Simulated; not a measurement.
# Nd2Co2SiC, PBE: a self-consistent calculation at fixed positions

Program: an electronic-structure code (development build), plane waves with its own PAW datasets. The cell is strained, with displaced atoms. It was generated, and needn't be a real material.

## Input

Lengths are in Å, energies in eV and positions fractional. Keys for the starting density, mixing and convergence are left out.

```yaml
crystal:
  lattice:
    - [-1.942417, 3.096763, 4.300678]
    - [3.998981, 0.018449, 0.038374]
    - [1.97068, 3.162302, -4.33291]
  atoms:
    - { symbol: Nd, position: [0.297071, 0.772158, 0.673257] }
    - { symbol: Nd, position: [0.709538, 0.226072, 0.305784] }
    - { symbol: Co, position: [0.776904, 0.494702, 0.759286] }
    - { symbol: Co, position: [0.252047, 0.543515, 0.232789] }
    - { symbol: Si, position: [0.005061, 0.95273, 0.000731] }
    - { symbol: C, position: [0.510375, 0.464679, 0.500613] }
kpoints:
  mp_grid: { grid: [4, 5, 4], shift: [0.5, 0.0, 0.5] }
magnetization:
  spin_polarized: false
scf:
  occupations: { method: fermi_dirac }
  lower_state_search: "off"
hamiltonian:
  pseudopotentials: { kind: paw }
  xc: pbe
basis:
  ecutwfc: 420
```

## Result

- Free energy: -25799.8172 eV per cell, -4299.9695 eV per atom (its zero depends on the PAW datasets)
- Energy extrapolated to zero smearing: -25799.2329 eV per cell
- Valence electrons: 70
- k-points at the start of the run: 40
- Spin: not polarised

Electrons near each atom are the smooth valence density's integral over a sphere (radii in Å: Nd 1.40, Co 1.39, Si 1.40, C 1.06). The spheres may overlap, only waves up to 11 Å⁻¹ are summed, and the values aren't ionic charges.

| Atom | Electrons |
|---|---|
| Nd 1 | 11.56 |
| Nd 2 | 11.58 |
| Co 3 | 17.35 |
| Co 4 | 17.37 |
| Si 5 | 3.38 |
| C 6 | 4.37 |

Long-wave Fourier components of the smooth valence density, as its integral over the cell times exp(-iG·r), in electrons:

| h k l | d, Å | Re | Im |
|---|---|---|---|
| 0 0 1 | 5.101 | -6.62 | -0.50 |
| 1 0 0 | 5.049 | -4.00 | 0.04 |
| 1 0 -1 | 4.335 | 20.1 | -2.39 |
| 0 1 0 | 3.658 | -25.9 | 3.22 |
| 1 -1 -1 | 3.604 | -19.9 | -0.66 |
| 0 1 1 | 3.384 | -8.51 | -0.17 |
| 1 -1 0 | 3.355 | -17.0 | -1.06 |
| 1 0 1 | 3.129 | -8.08 | 2.09 |
| 0 1 -1 | 2.682 | 6.77 | 0.93 |
| 1 1 0 | 2.681 | 14.7 | -0.01 |
| 1 -1 -2 | 2.654 | 10.4 | -1.82 |
| 1 0 -2 | 2.635 | 10.2 | -1.64 |
| 2 -1 -1 | 2.625 | 4.62 | -1.32 |
| 2 0 -1 | 2.613 | 9.05 | -1.08 |

This state isn't known to be the ground state.
